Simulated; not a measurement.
# Lu2I2O2, a composed functional: a self-consistent calculation at fixed positions

Program: an electronic-structure code (development build), plane waves with its own PAW datasets. The cell matches entry 2216822 of the Crystallography Open Database, at 0.970 times its volume per atom.

## Input

Lengths are in Å, energies in eV and positions fractional. Keys for the starting density, mixing and convergence are left out.

```yaml
crystal:
  lattice:
    - [3.820045, 0.0, 0.0]
    - [0.0, 3.820045, 0.0]
    - [0.0, 0.0, 9.097421]
  atoms:
    - { symbol: Lu, position: [0.75, 0.75, 0.38386] }
    - { symbol: Lu, position: [0.25, 0.25, 0.61614] }
    - { symbol: I, position: [0.25, 0.25, 0.17918] }
    - { symbol: I, position: [0.75, 0.75, 0.82082] }
    - { symbol: O, position: [0.75, 0.25, 0.5] }
    - { symbol: O, position: [0.25, 0.75, 0.5] }
kpoints:
  mp_grid: { grid: [3, 3, 1], shift: [0, 0, 0] }
magnetization:
  spin_polarized: false
scf:
  occupations: { method: fermi_dirac, width: 0.0663 }
hamiltonian:
  pseudopotentials: { kind: paw }
  xc: { exchange: pbe, correlation: pbe, exx: { coeff: 0.113 } }
basis:
  ecutwfc: 420
```

## Result

The hybrid ran on the mesh above. Its free energy and density were then corrected to a 5×5×2 mesh, by adding the change that a PBE run showed between the two meshes.

- Free energy: -45637.5553 eV per cell, -7606.2592 eV per atom (its zero depends on the PAW datasets)
- Valence electrons: 96
- k-points at the start of the run: 3
- Spin: not polarised

Electrons near each atom are the smooth valence density's integral over a sphere (radii in Å: Lu 1.40, I 1.40, O 0.95). The spheres may overlap, only waves up to 11 Å⁻¹ are summed, and the values aren't ionic charges.

| Atom | Electrons |
|---|---|
| Lu 1 | 23.06 |
| Lu 2 | 23.06 |
| I 3 | 15.17 |
| I 4 | 15.17 |
| O 5 | 5.83 |
| O 6 | 5.83 |

Long-wave Fourier components of the smooth valence density, as its integral over the cell times exp(-iG·r), in electrons:

| h k l | d, Å | Re | Im |
|---|---|---|---|
| 0 0 1 | 9.097 | -33.3 | 0.00 |
| 0 0 2 | 4.549 | -1.26 | 0.00 |
| 0 1 1 | 3.522 | 4.04 | 0.00 |
| 0 1 -1 | 3.522 | -4.04 | 0.00 |
| 1 0 1 | 3.522 | 4.04 | 0.00 |
| 1 0 -1 | 3.522 | -4.04 | 0.00 |
| 0 0 3 | 3.033 | -8.92 | 0.00 |
| 0 1 2 | 2.925 | -49.1 | 0.00 |
| 0 1 -2 | 2.925 | 49.1 | 0.00 |
| 1 0 2 | 2.925 | -49.1 | 0.00 |
| 1 0 -2 | 2.925 | 49.1 | 0.00 |
| 1 1 0 | 2.701 | -42.0 | 0.00 |
| 1 -1 0 | 2.701 | 42.0 | 0.00 |
| 1 1 1 | 2.589 | 7.58 | 0.00 |

This state isn't known to be the ground state.
